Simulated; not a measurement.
# TiCs2Cl6, PBE: a self-consistent calculation at fixed positions

Program: an electronic-structure code (development build), plane waves with its own PAW datasets. The cell is strained, with displaced atoms. It was generated, and needn't be a real material.

## Input

Lengths are in Å, energies in eV and positions fractional. Keys for the starting density, mixing and convergence are left out.

```yaml
crystal:
  lattice:
    - [0.102761, 5.401657, 5.230907]
    - [5.092773, 0.109693, 5.223974]
    - [5.049716, 5.351669, 0.152749]
  atoms:
    - { symbol: Ti, position: [0.015471, 0.012739, 0.98961] }
    - { symbol: Cs, position: [0.242419, 0.247267, 0.2545] }
    - { symbol: Cs, position: [0.730629, 0.761053, 0.757008] }
    - { symbol: Cl, position: [0.765466, 0.213699, 0.240292] }
    - { symbol: Cl, position: [0.249592, 0.750442, 0.238133] }
    - { symbol: Cl, position: [0.233297, 0.770629, 0.766985] }
    - { symbol: Cl, position: [0.78226, 0.197531, 0.784376] }
    - { symbol: Cl, position: [0.260845, 0.22657, 0.75756] }
    - { symbol: Cl, position: [0.772654, 0.760958, 0.239614] }
kpoints:
  mp_grid: { grid: [3, 3, 3], shift: [0.0, 0.5, 0.0] }
magnetization:
  spin_polarized: false
scf:
  occupations: { method: fermi_dirac }
  lower_state_search: "off"
hamiltonian:
  pseudopotentials: { kind: paw }
  xc: pbe
basis:
  ecutwfc: 420
```

## Result

- Free energy: -20334.5337 eV per cell, -2259.3926 eV per atom (its zero depends on the PAW datasets)
- Energy extrapolated to zero smearing: -20334.5336 eV per cell
- Valence electrons: 72
- k-points at the start of the run: 14
- Spin: not polarised

Electrons near each atom are the smooth valence density's integral over a sphere (radii in Å: Ti 1.40, Cs 1.40, Cl 1.28). The spheres may overlap, only waves up to 11 Å⁻¹ are summed, and the values aren't ionic charges.

| Atom | Electrons |
|---|---|
| Ti 1 | 10.90 |
| Cs 2 | 6.69 |
| Cs 3 | 6.69 |
| Cl 4 | 6.23 |
| Cl 5 | 6.18 |
| Cl 6 | 6.22 |
| Cl 7 | 6.22 |
| Cl 8 | 6.21 |
| Cl 9 | 6.19 |

Long-wave Fourier components of the smooth valence density, as the integral over the cell of the density times exp(-iG·r), in electrons:

| h k l | d, Å | Re | Im |
|---|---|---|---|
| 1 1 1 | 6.098 | 13.9 | -1.08 |
| 1 0 0 | 5.934 | 12.4 | -1.18 |
| 0 1 0 | 5.934 | 15.9 | -0.17 |
| 0 0 1 | 5.863 | 13.5 | 0.41 |
| 1 0 1 | 5.320 | 9.40 | -0.34 |
| 1 1 0 | 5.148 | 8.83 | -0.38 |
| 0 1 1 | 5.018 | 9.37 | 1.85 |
| 2 1 1 | 3.756 | 7.86 | 1.94 |
| 1 1 2 | 3.670 | 8.13 | -0.31 |
| 1 2 1 | 3.645 | 8.02 | -0.73 |
| 0 1 -1 | 3.645 | 8.16 | -2.71 |
| 1 -1 0 | 3.631 | 8.34 | 2.12 |
| 1 0 -1 | 3.543 | 7.40 | 0.17 |
| 2 1 2 | 3.227 | 6.48 | -0.66 |

This state isn't known to be the ground state.
